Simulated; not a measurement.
# O4N8, r2SCAN: a self-consistent calculation at fixed positions

Program: an electronic-structure code (development build), plane waves with its own PAW datasets. The cell is a slab in vacuum. It was generated, and needn't be a real material.

## Input

Lengths are in Å, energies in eV and positions fractional. Keys for the starting density, mixing and convergence are left out.

```yaml
crystal:
  lattice:
    - [5.789126, 0.0, 0.0]
    - [0.280981, -8.275853, 0.0]
    - [0.0, 0.0, 11.234771]
  atoms:
    - { symbol: O, position: [0.992304, 0.45177, 0.323039] }
    - { symbol: O, position: [0.493302, 0.69693, 0.1396] }
    - { symbol: O, position: [0.49296, 0.190918, 0.137235] }
    - { symbol: O, position: [0.008195, 0.945077, 0.318076] }
    - { symbol: "N", position: [0.116932, 0.570936, 0.324768] }
    - { symbol: "N", position: [0.390329, 0.690312, 0.053874] }
    - { symbol: "N", position: [0.616118, 0.073518, 0.146798] }
    - { symbol: "N", position: [0.880386, 0.442628, 0.041787] }
    - { symbol: "N", position: [0.885727, 0.328334, 0.32236] }
    - { symbol: "N", position: [0.613694, 0.690939, 0.227155] }
    - { symbol: "N", position: [0.374873, 0.302379, 0.142003] }
    - { symbol: "N", position: [0.11693, 0.939861, 0.236342] }
kpoints:
  mp_grid: { grid: [3, 2, 1], shift: [0.0, 0.0, 0.0] }
magnetization:
  spin_polarized: false
scf:
  occupations: { method: fermi_dirac }
  lower_state_search: "off"
hamiltonian:
  pseudopotentials: { kind: paw }
  xc: r2scan
basis:
  ecutwfc: 500
```

## Result

- Free energy: -5317.0733 eV per cell, -443.0894 eV per atom (its zero depends on the PAW datasets)
- Energy extrapolated to zero smearing: -5316.7792 eV per cell
- Valence electrons: 64
- k-points at the start of the run: 4
- Spin: not polarised

Electrons near each atom are the smooth valence density's integral over a sphere (radii in Å: O 0.95, N 1.02). The spheres may overlap, only waves up to 11 Å⁻¹ are summed, and the values aren't ionic charges.

| Atom | Electrons |
|---|---|
| O 1 | 6.32 |
| O 2 | 6.59 |
| O 3 | 6.64 |
| O 4 | 6.08 |
| N 5 | 5.18 |
| N 6 | 5.65 |
| N 7 | 5.44 |
| N 8 | 4.09 |
| N 9 | 5.29 |
| N 10 | 5.37 |
| N 11 | 5.68 |
| N 12 | 5.60 |

Long-wave Fourier components of the smooth valence density, as the integral over the cell of the density times exp(-iG·r), in electrons:

| h k l | d, Å | Re | Im |
|---|---|---|---|
| 0 0 1 | 11.235 | 14.6 | -48.0 |
| 0 1 0 | 8.276 | -7.35 | 0.52 |
| 0 1 1 | 6.663 | -0.63 | 2.59 |
| 0 1 -1 | 6.663 | -1.39 | -2.49 |
| 1 0 0 | 5.786 | -0.01 | -0.34 |
| 0 0 2 | 5.617 | -17.1 | -10.6 |
| 1 0 1 | 5.144 | -18.4 | -1.91 |
| 1 0 -1 | 5.144 | -17.4 | 1.89 |
| 1 1 0 | 4.819 | 0.20 | -4.02 |
| 1 -1 0 | 4.668 | -8.22 | 2.22 |
| 0 1 2 | 4.648 | -5.63 | -5.87 |
| 0 1 -2 | 4.648 | -3.02 | 3.27 |
| 1 1 1 | 4.429 | -1.52 | -1.28 |
| 1 1 -1 | 4.429 | 1.24 | -1.35 |

This state isn't known to be the ground state.
